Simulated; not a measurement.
# La2Fe2Ge6, HSE06: a self-consistent calculation at fixed positions

Program: an electronic-structure code (development build), plane waves with its own PAW datasets. The cell is a known structure type with other elements put in, then strained and with its atoms displaced. It was generated, and needn't be a real material.

## Input

Lengths are in Å, energies in eV and positions fractional. Keys for the starting density, mixing and convergence are left out.

```yaml
crystal:
  lattice:
    - [3.10809, 5.38678, 0.01354]
    - [-3.082559, 5.37204, -0.01189]
    - [0.023649, 0.000886, 5.806272]
  atoms:
    - { symbol: La, position: [0.370797, 0.312049, 0.764548] }
    - { symbol: La, position: [0.65276, 0.627195, 0.245082] }
    - { symbol: Fe, position: [0.963613, 0.049504, 0.00868] }
    - { symbol: Fe, position: [0.039654, 0.982247, 0.493307] }
    - { symbol: Ge, position: [0.190888, 0.201133, 0.236633] }
    - { symbol: Ge, position: [0.840298, 0.373315, 0.750408] }
    - { symbol: Ge, position: [0.642234, 0.184648, 0.275082] }
    - { symbol: Ge, position: [0.85395, 0.783727, 0.732481] }
    - { symbol: Ge, position: [0.134306, 0.65634, 0.243856] }
    - { symbol: Ge, position: [0.3499, 0.801919, 0.750417] }
kpoints:
  mp_grid: { grid: [2, 2, 2], shift: [0, 0, 0] }
magnetization:
  spin_polarized: false
scf:
  occupations: { method: fermi_dirac }
hamiltonian:
  pseudopotentials: { kind: paw }
  xc: hse06
basis:
  ecutwfc: 420
```

## Result

The hybrid ran on the mesh above. Its free energy and density were then corrected to a 4×4×3 mesh, by adding the change that a PBE run showed between the two meshes.

- Free energy: -47242.7482 eV per cell, -4724.2748 eV per atom (its zero depends on the PAW datasets)
- Valence electrons: 138
- k-points at the start of the run: 8
- Spin: not polarised

Electrons near each atom are the smooth valence density's integral over a sphere (radii in Å: La 1.40, Fe 1.40, Ge 1.40). The spheres may overlap, only waves up to 11 Å⁻¹ are summed, and the values aren't ionic charges.

| Atom | Electrons |
|---|---|
| La 1 | 8.23 |
| La 2 | 8.25 |
| Fe 3 | 15.99 |
| Fe 4 | 16.07 |
| Ge 5 | 12.97 |
| Ge 6 | 13.06 |
| Ge 7 | 13.06 |
| Ge 8 | 12.92 |
| Ge 9 | 13.00 |
| Ge 10 | 13.00 |

Long-wave Fourier components of the smooth valence density, as its integral over the cell times exp(-iG·r), in electrons:

| h k l | d, Å | Re | Im |
|---|---|---|---|
| 0 0 1 | 5.806 | -0.75 | -1.33 |
| 1 1 0 | 5.379 | 25.1 | -1.30 |
| 1 0 0 | 5.377 | 29.8 | -0.42 |
| 0 1 0 | 5.355 | 19.3 | -2.33 |
| 1 0 1 | 3.959 | -9.57 | 2.26 |
| 0 1 -1 | 3.950 | 13.5 | -3.26 |
| 1 1 1 | 3.947 | 12.9 | -1.75 |
| 1 1 -1 | 3.946 | -14.5 | -1.49 |
| 1 0 -1 | 3.931 | 10.7 | 2.79 |
| 0 1 1 | 3.923 | -17.1 | -8.75 |
| 2 1 0 | 3.110 | 10.3 | 1.37 |
| 1 2 0 | 3.097 | 14.7 | 2.38 |
| 1 -1 0 | 3.095 | 9.28 | -6.92 |
| 0 0 2 | 2.903 | -40.7 | -1.19 |

This state isn't known to be the ground state.
